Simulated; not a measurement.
# F4B2Cu, a composed functional: a self-consistent calculation at fixed positions

Program: an electronic-structure code (development build), plane waves with its own PAW datasets. The cell is a known structure type with other elements put in, at an estimated volume. It was generated, and needn't be a real material.

## Input

Lengths are in Å, energies in eV and positions fractional. Keys for the starting density, mixing and convergence are left out.

```yaml
crystal:
  lattice:
    - [0.0, 3.347882, 0.0]
    - [3.347882, 0.0, 0.0]
    - [1.673941, 1.673941, -5.138479]
  atoms:
    - { symbol: F, position: [0.0, 0.5, 0.0] }
    - { symbol: F, position: [0.5, 0.0, 0.0] }
    - { symbol: B, position: [0.3569, 0.3569, 0.2862] }
    - { symbol: B, position: [0.6431, 0.6431, 0.7138] }
    - { symbol: Cu, position: [0.0, 0.0, 0.0] }
    - { symbol: F, position: [0.1523, 0.1523, 0.6954] }
    - { symbol: F, position: [0.8477, 0.8477, 0.3046] }
kpoints:
  mp_grid: { grid: [6, 6, 4], shift: [0.5, 0.5, 0.5] }
magnetization:
  spin_polarized: false
scf:
  occupations: { method: methfessel_paxton, width: 0.1071 }
  lower_state_search: "off"
hamiltonian:
  pseudopotentials: { kind: paw }
  xc: { exchange: { pbe: 0.86, slater: 0.14 }, correlation: vwn5 }
basis:
  ecutwfc: 420
```

## Result

- Free energy: -10196.5298 eV per cell, -1456.6471 eV per atom (its zero depends on the PAW datasets)
- Energy extrapolated to zero smearing: -10196.5294 eV per cell
- Valence electrons: 53
- k-points at the start of the run: 42
- Spin: not polarised

Electrons near each atom are the smooth valence density's integral over a sphere (radii in Å: F 0.96, B 1.15, Cu 1.40). The spheres may overlap, only waves up to 11 Å⁻¹ are summed, and the values aren't ionic charges.

| Atom | Electrons |
|---|---|
| F 1 | 7.05 |
| F 2 | 7.05 |
| B 3 | 2.07 |
| B 4 | 2.07 |
| Cu 5 | 25.01 |
| F 6 | 6.96 |
| F 7 | 6.96 |

Long-wave Fourier components of the smooth valence density, as its integral over the cell times exp(-iG·r), in electrons:

| h k l | d, Å | Re | Im |
|---|---|---|---|
| 0 0 1 | 5.138 | 24.5 | 0.00 |
| 0 1 0 | 3.183 | 19.6 | 0.00 |
| 0 1 1 | 3.183 | 19.6 | 0.00 |
| 1 0 0 | 3.183 | 19.6 | 0.00 |
| 1 0 1 | 3.183 | 19.6 | 0.00 |
| 0 0 2 | 2.569 | 14.1 | 0.00 |
| 0 1 2 | 2.394 | 5.09 | 0.00 |
| 0 1 -1 | 2.394 | 5.08 | 0.00 |
| 1 0 2 | 2.394 | 5.09 | 0.00 |
| 1 0 -1 | 2.394 | 5.08 | 0.00 |
| 1 1 1 | 2.367 | 14.2 | 0.00 |
| 1 -1 0 | 2.367 | 14.2 | 0.00 |
| 1 1 0 | 2.150 | 0.23 | 0.00 |
| 1 1 2 | 2.150 | 0.23 | 0.00 |

This state isn't known to be the ground state.
